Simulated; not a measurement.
# O3Se2Co2La2, r2SCAN: a self-consistent calculation at fixed positions

Program: an electronic-structure code (development build), plane waves with its own PAW datasets. The cell is a slab in vacuum. It was generated, and needn't be a real material.

## Input

Lengths are in Å, energies in eV and positions fractional. Keys for the starting density, mixing and convergence are left out.

```yaml
crystal:
  lattice:
    - [4.016377, 0.0, 0.0]
    - [1.993473, 9.115609, 0.0]
    - [0.0, 0.0, 20.45158409]
  atoms:
    - { symbol: O, position: [0.73788, 0.517908, 0.46432583] }
    - { symbol: O, position: [0.207427, 0.564927, 0.55627418] }
    - { symbol: O, position: [0.475518, 0.05217, 0.51018839] }
    - { symbol: Se, position: [0.086927, 0.828011, 0.4256024] }
    - { symbol: Se, position: [0.844247, 0.27266, 0.58438427] }
    - { symbol: Co, position: [0.504876, 0.994691, 0.41561573], spin: 3.0 }
    - { symbol: Co, position: [0.989868, 0.050662, 0.51217063], spin: 3.0 }
    - { symbol: La, position: [0.686253, 0.692903, 0.54269967] }
    - { symbol: La, position: [0.316887, 0.391386, 0.47138136] }
kpoints:
  mp_grid: { grid: [5, 2, 1], shift: [0.5, 0.0, 0.0] }
magnetization:
  spin_polarized: true
scf:
  occupations: { method: fermi_dirac }
hamiltonian:
  pseudopotentials: { kind: paw }
  xc: r2scan
efield:
  axis: 3
  dipole_correction: true
  amplitude: 0.222
basis:
  ecutwfc: 500
```

## Result

- Free energy: -35459.9485 eV per cell, -3939.9943 eV per atom (its zero depends on the PAW datasets)
- Energy extrapolated to zero smearing: -35459.9091 eV per cell
- Valence electrons: 106
- k-points at the start of the run: 6
- Spin: collinear
- Total spin moment of the cell: about 5.0 μB

Electrons near each atom are the smooth valence density's integral over a sphere (radii in Å: O 0.95, Se 1.40, Co 1.39, La 1.40). The spheres may overlap, only waves up to 11 Å⁻¹ are summed, and the values aren't ionic charges. The spin moments are the program's own, from other spheres that don't overlap.

| Atom | Electrons | Spin moment, μB |
|---|---|---|
| O 1 | 5.72 | 0.01 |
| O 2 | 5.69 | 0.00 |
| O 3 | 5.61 | 0.21 |
| Se 4 | 15.05 | 0.07 |
| Se 5 | 14.86 | 0.14 |
| Co 6 | 16.19 | 2.11 |
| Co 7 | 16.33 | 2.06 |
| La 8 | 8.27 | 0.00 |
| La 9 | 8.24 | 0.00 |

Long-wave Fourier components of the smooth valence density, as its integral over the cell times exp(-iG·r), in electrons:

| h k l | d, Å | Re | Im |
|---|---|---|---|
| 0 0 1 | 20.452 | -97.4 | -4.33 |
| 0 0 2 | 10.226 | 74.4 | 7.21 |
| 0 1 0 | 9.116 | 20.3 | -2.28 |
| 0 1 1 | 8.326 | -7.46 | -9.06 |
| 0 1 -1 | 8.326 | -29.0 | 13.2 |
| 0 0 3 | 6.817 | -43.8 | -7.70 |
| 0 1 2 | 6.804 | -5.05 | 16.8 |
| 0 1 -2 | 6.804 | 30.7 | -20.1 |
| 0 1 3 | 5.459 | 13.1 | -17.9 |
| 0 1 -3 | 5.459 | -25.4 | 21.1 |
| 0 0 4 | 5.113 | 14.0 | 5.58 |
| 0 2 0 | 4.558 | 15.8 | 0.68 |
| 0 1 4 | 4.459 | -14.5 | 11.7 |
| 0 1 -4 | 4.459 | 15.2 | -16.3 |

This state isn't known to be the ground state.
